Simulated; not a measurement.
# Tl4Ca2O7F, PBE: a self-consistent calculation at fixed positions

Program: an electronic-structure code (development build), plane waves with its own PAW datasets. The cell is a crystal's, with a point defect. It was generated, and needn't be a real material.

## Input

Lengths are in Å, energies in eV and positions fractional. Keys for the starting density, mixing and convergence are left out.

```yaml
crystal:
  lattice:
    - [3.391502, 0.004922, -0.005478]
    - [1.687594, -5.588389, -0.008731]
    - [0.017263, -0.011394, -11.099158]
  atoms:
    - { symbol: Tl, position: [0.352598, 0.283023, 0.928531] }
    - { symbol: Tl, position: [0.647441, 0.739198, 0.438199] }
    - { symbol: Tl, position: [0.659064, 0.755727, 0.062815] }
    - { symbol: Tl, position: [0.413355, 0.237036, 0.573943] }
    - { symbol: Ca, position: [0.146864, 0.75859, 0.755013] }
    - { symbol: Ca, position: [0.87413, 0.190208, 0.267546] }
    - { symbol: O, position: [0.238517, 0.40894, 0.370243] }
    - { symbol: O, position: [0.760615, 0.579707, 0.853012] }
    - { symbol: O, position: [0.640752, 0.622906, 0.634626] }
    - { symbol: O, position: [0.275629, 0.434661, 0.129636] }
    - { symbol: O, position: [0.020052, 0.98556, 0.007782] }
    - { symbol: O, position: [0.99614, 0.993407, 0.501986] }
    - { symbol: F, position: [0.515802, 0.041593, 0.729326] }
    - { symbol: O, position: [0.559549, 0.940224, 0.245745] }
kpoints:
  mp_grid: { grid: [6, 3, 2], shift: [0.5, 0.0, 0.5] }
magnetization:
  spin_polarized: false
scf:
  occupations: { method: fermi_dirac }
  lower_state_search: "off"
hamiltonian:
  pseudopotentials: { kind: paw }
  xc: pbe
basis:
  ecutwfc: 420
```

## Result

- Free energy: -54187.1637 eV per cell, -3870.5117 eV per atom (its zero depends on the PAW datasets)
- Energy extrapolated to zero smearing: -54187.1092 eV per cell
- Valence electrons: 121
- k-points at the start of the run: 18
- Spin: not polarised

Electrons near each atom are the smooth valence density's integral over a sphere (radii in Å: Tl 1.40, Ca 1.40, O 0.95, F 0.96). The spheres may overlap, only waves up to 11 Å⁻¹ are summed, and the values aren't ionic charges.

| Atom | Electrons |
|---|---|
| Tl 1 | 11.15 |
| Tl 2 | 11.18 |
| Tl 3 | 11.23 |
| Tl 4 | 11.28 |
| Ca 5 | 8.79 |
| Ca 6 | 8.70 |
| O 7 | 5.48 |
| O 8 | 5.56 |
| O 9 | 5.54 |
| O 10 | 5.44 |
| O 11 | 5.55 |
| O 12 | 5.59 |
| F 13 | 6.75 |
| O 14 | 5.60 |

Long-wave Fourier components of the smooth valence density, as its integral over the cell times exp(-iG·r), in electrons:

| h k l | d, Å | Re | Im |
|---|---|---|---|
| 0 0 1 | 11.099 | -1.76 | 2.68 |
| 0 1 0 | 5.591 | 5.57 | 3.27 |
| 0 0 2 | 5.550 | 7.91 | -0.85 |
| 0 1 1 | 4.997 | -6.91 | -0.60 |
| 0 1 -1 | 4.989 | 0.56 | 3.04 |
| 0 1 2 | 3.943 | 0.69 | -4.08 |
| 0 1 -2 | 3.934 | -4.31 | 5.28 |
| 0 0 3 | 3.700 | 3.03 | -2.04 |
| 1 0 0 | 3.248 | -15.2 | 2.72 |
| 1 1 0 | 3.243 | -18.3 | 5.71 |
| 1 0 1 | 3.119 | 9.08 | -7.49 |
| 1 1 1 | 3.116 | -4.36 | 1.32 |
| 1 0 -1 | 3.115 | -1.89 | 2.67 |
| 1 1 -1 | 3.110 | 1.99 | 1.69 |

This state isn't known to be the ground state.
